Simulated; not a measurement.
# Cr3Si2Ho2, PBE: a self-consistent calculation at fixed positions

Program: an electronic-structure code (development build), plane waves with its own PAW datasets. The cell is a known structure type with other elements put in, then strained and with its atoms displaced. It was generated, and needn't be a real material.

## Input

Lengths are in Å, energies in eV and positions fractional. Keys for the starting density, mixing and convergence are left out.

```yaml
crystal:
  lattice:
    - [-0.027231, 3.882713, -0.056205]
    - [5.032272, -1.975577, 0.063773]
    - [1.17933, 0.081898, -6.179503]
  atoms:
    - { symbol: Cr, position: [0.300294, 0.642816, 0.873484] }
    - { symbol: Cr, position: [0.721889, 0.382723, 0.144764] }
    - { symbol: Si, position: [0.124873, 0.178333, 0.392407] }
    - { symbol: Si, position: [0.948534, 0.788272, 0.63506] }
    - { symbol: Cr, position: [0.964035, 0.992771, 0.974426] }
    - { symbol: Ho, position: [0.653682, 0.257163, 0.690538] }
    - { symbol: Ho, position: [0.453926, 0.841948, 0.310809] }
kpoints:
  mp_grid: { grid: [5, 4, 3], shift: [0.0, 0.5, 0.0] }
magnetization:
  spin_polarized: false
scf:
  occupations: { method: fermi_dirac }
  lower_state_search: "off"
hamiltonian:
  pseudopotentials: { kind: paw }
  xc: pbe
basis:
  ecutwfc: 420
```

## Result

- Free energy: -34036.5338 eV per cell, -4862.3620 eV per atom (its zero depends on the PAW datasets)
- Energy extrapolated to zero smearing: -34035.8873 eV per cell
- Valence electrons: 92
- k-points at the start of the run: 30
- Spin: not polarised

Electrons near each atom are the smooth valence density's integral over a sphere (radii in Å: Cr 1.40, Si 1.40, Ho 1.40). The spheres may overlap, only waves up to 11 Å⁻¹ are summed, and the values aren't ionic charges.

| Atom | Electrons |
|---|---|
| Cr 1 | 13.37 |
| Cr 2 | 13.23 |
| Si 3 | 3.71 |
| Si 4 | 3.84 |
| Cr 5 | 13.31 |
| Ho 6 | 19.21 |
| Ho 7 | 19.26 |

Long-wave Fourier components of the smooth valence density, as its integral over the cell times exp(-iG·r), in electrons:

| h k l | d, Å | Re | Im |
|---|---|---|---|
| 0 0 1 | 6.186 | 10.9 | 1.51 |
| 0 1 0 | 4.936 | 6.16 | -0.78 |
| 0 1 1 | 4.251 | 9.86 | -2.89 |
| 1 -1 0 | 3.636 | -22.4 | 1.50 |
| 1 0 0 | 3.589 | -15.3 | 10.2 |
| 0 1 -1 | 3.557 | -14.9 | 8.17 |
| 1 0 1 | 3.237 | 11.2 | 5.55 |
| 1 -1 -1 | 3.190 | 4.28 | 1.45 |
| 0 0 2 | 3.093 | -13.5 | 3.50 |
| 1 -1 1 | 3.082 | 13.9 | 3.49 |
| 1 0 -1 | 2.987 | 13.7 | -6.63 |
| 0 1 2 | 2.864 | -22.2 | 12.5 |
| 1 -2 0 | 2.534 | 33.1 | 5.38 |
| 1 1 0 | 2.487 | 28.2 | -4.84 |

This state isn't known to be the ground state.
